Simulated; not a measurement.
# Bi4B8, r2SCAN: a self-consistent calculation at fixed positions

Program: an electronic-structure code (development build), plane waves with its own PAW datasets. The cell is a known structure type with other elements put in, then strained and with its atoms displaced. It was generated, and needn't be a real material.

## Input

Lengths are in Å, energies in eV and positions fractional. Keys for the starting density, mixing and convergence are left out.

```yaml
crystal:
  lattice:
    - [4.885162, 0.046604, -0.014293]
    - [-2.402221, 4.313783, -0.01177]
    - [-0.023649, -0.036142, 7.944657]
  atoms:
    - { symbol: Bi, position: [0.328336, 0.676702, 0.072493] }
    - { symbol: Bi, position: [0.665338, 0.333313, 0.566906] }
    - { symbol: Bi, position: [0.335794, 0.660177, 0.428982] }
    - { symbol: Bi, position: [0.670613, 0.331609, 0.924263] }
    - { symbol: B, position: [0.999595, 0.999861, 0.000982] }
    - { symbol: B, position: [0.992157, 4.6e-05, 0.499594] }
    - { symbol: B, position: [0.167249, 0.335536, 0.246668] }
    - { symbol: B, position: [0.826721, 0.171319, 0.749371] }
    - { symbol: B, position: [0.664158, 0.831571, 0.247568] }
    - { symbol: B, position: [0.825819, 0.660054, 0.752017] }
    - { symbol: B, position: [0.172289, 0.837528, 0.253769] }
    - { symbol: B, position: [0.342387, 0.181242, 0.749589] }
kpoints:
  mp_grid: { grid: [4, 4, 3], shift: [0.5, 0.5, 0.0] }
magnetization:
  spin_polarized: false
scf:
  occupations: { method: fermi_dirac }
  lower_state_search: "off"
hamiltonian:
  pseudopotentials: { kind: paw }
  xc: r2scan
basis:
  ecutwfc: 500
```

## Result

- Free energy: -50855.8789 eV per cell, -4237.9899 eV per atom (its zero depends on the PAW datasets)
- Energy extrapolated to zero smearing: -50855.7971 eV per cell
- Valence electrons: 84
- k-points at the start of the run: 24
- Spin: not polarised

Electrons near each atom are the smooth valence density's integral over a sphere (radii in Å: Bi 1.40, B 1.15). The spheres may overlap, only waves up to 11 Å⁻¹ are summed, and the values aren't ionic charges.

| Atom | Electrons |
|---|---|
| Bi 1 | 13.72 |
| Bi 2 | 13.69 |
| Bi 3 | 13.69 |
| Bi 4 | 13.82 |
| B 5 | 2.22 |
| B 6 | 2.22 |
| B 7 | 2.97 |
| B 8 | 3.17 |
| B 9 | 3.01 |
| B 10 | 3.01 |
| B 11 | 3.09 |
| B 12 | 3.05 |

Long-wave Fourier components of the smooth valence density, as its integral over the cell times exp(-iG·r), in electrons:

| h k l | d, Å | Re | Im |
|---|---|---|---|
| 0 0 1 | 7.944 | -0.32 | -0.09 |
| 0 1 0 | 4.336 | -15.4 | -0.14 |
| 1 0 0 | 4.290 | -15.4 | 0.21 |
| 1 -1 0 | 4.222 | -15.8 | -0.03 |
| 0 0 2 | 3.972 | 17.1 | 0.54 |
| 0 1 -1 | 3.821 | -17.1 | 0.86 |
| 0 1 1 | 3.792 | 19.0 | 0.26 |
| 1 0 -1 | 3.790 | 18.8 | -0.14 |
| 1 0 1 | 3.760 | -17.2 | -0.38 |
| 1 -1 -1 | 3.729 | -18.6 | -0.36 |
| 1 -1 1 | 3.727 | 16.1 | -0.30 |
| 0 1 -2 | 2.942 | -8.93 | 0.78 |
| 1 0 -2 | 2.929 | -7.32 | 0.30 |
| 0 1 2 | 2.916 | -7.32 | -0.62 |

This state isn't known to be the ground state.
